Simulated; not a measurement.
# Li4O4K4, PBE: a self-consistent calculation at fixed positions

Program: an electronic-structure code (development build), plane waves with its own PAW datasets. The cell is disordered. It was generated, and needn't be a real material.

## Input

Lengths are in Å, energies in eV and positions fractional. Keys for the starting density, mixing and convergence are left out.

```yaml
crystal:
  lattice:
    - [4.971952, -0.394157, -0.312944]
    - [-0.516355, 6.61715, 0.51205]
    - [-0.052891, -0.494252, 6.389205]
  atoms:
    - { symbol: Li, position: [0.588366, 0.334544, 0.073796] }
    - { symbol: Li, position: [0.803464, 0.694344, 0.172478] }
    - { symbol: Li, position: [0.809042, 0.785465, 0.534671] }
    - { symbol: Li, position: [0.438297, 0.849585, 0.297056] }
    - { symbol: O, position: [0.540986, 0.948084, 0.01054] }
    - { symbol: O, position: [0.666476, 0.905517, 0.786528] }
    - { symbol: O, position: [0.110933, 0.96545, 0.390558] }
    - { symbol: O, position: [0.207328, 0.245214, 0.671989] }
    - { symbol: K, position: [0.059226, 0.544472, 0.8335] }
    - { symbol: K, position: [0.086697, 0.05578, 0.996414] }
    - { symbol: K, position: [0.183964, 0.441074, 0.330869] }
    - { symbol: K, position: [0.651895, 0.196334, 0.547586] }
kpoints:
  mp_grid: { grid: [4, 3, 3], shift: [0.5, 0.0, 0.5] }
magnetization:
  spin_polarized: false
scf:
  occupations: { method: fermi_dirac }
  lower_state_search: "off"
hamiltonian:
  pseudopotentials: { kind: paw }
  xc: pbe
basis:
  ecutwfc: 420
```

## Result

- Free energy: -9234.2485 eV per cell, -769.5207 eV per atom (its zero depends on the PAW datasets)
- Energy extrapolated to zero smearing: -9234.2289 eV per cell
- Valence electrons: 72
- k-points at the start of the run: 18
- Spin: not polarised

Electrons near each atom are the smooth valence density's integral over a sphere (radii in Å: Li 1.40, O 0.95, K 1.40). The spheres may overlap, only waves up to 11 Å⁻¹ are summed, and the values aren't ionic charges.

| Atom | Electrons |
|---|---|
| Li 1 | 2.51 |
| Li 2 | 2.68 |
| Li 3 | 2.90 |
| Li 4 | 2.94 |
| O 5 | 5.48 |
| O 6 | 5.48 |
| O 7 | 5.47 |
| O 8 | 5.49 |
| K 9 | 7.92 |
| K 10 | 8.01 |
| K 11 | 7.94 |
| K 12 | 7.95 |

Long-wave Fourier components of the smooth valence density, as the integral over the cell of the density times exp(-iG·r), in electrons:

| h k l | d, Å | Re | Im |
|---|---|---|---|
| 0 1 0 | 6.571 | 11.3 | -5.39 |
| 0 0 1 | 6.395 | 0.31 | 3.76 |
| 1 0 0 | 4.922 | 6.41 | -5.04 |
| 0 1 -1 | 4.605 | 0.09 | 5.04 |
| 0 1 1 | 4.560 | 7.13 | 8.20 |
| 1 -1 0 | 4.283 | 0.27 | 6.31 |
| 1 0 -1 | 4.030 | 4.70 | 0.59 |
| 1 0 1 | 3.783 | -5.26 | 1.66 |
| 1 1 0 | 3.667 | -13.7 | 5.65 |
| 1 -1 -1 | 3.645 | 3.16 | 4.43 |
| 1 -1 1 | 3.479 | -5.34 | -0.68 |
| 0 2 0 | 3.285 | 9.09 | 5.85 |
| 1 1 -1 | 3.258 | 0.34 | 3.04 |
| 0 0 2 | 3.197 | 2.90 | 5.59 |

This state isn't known to be the ground state.
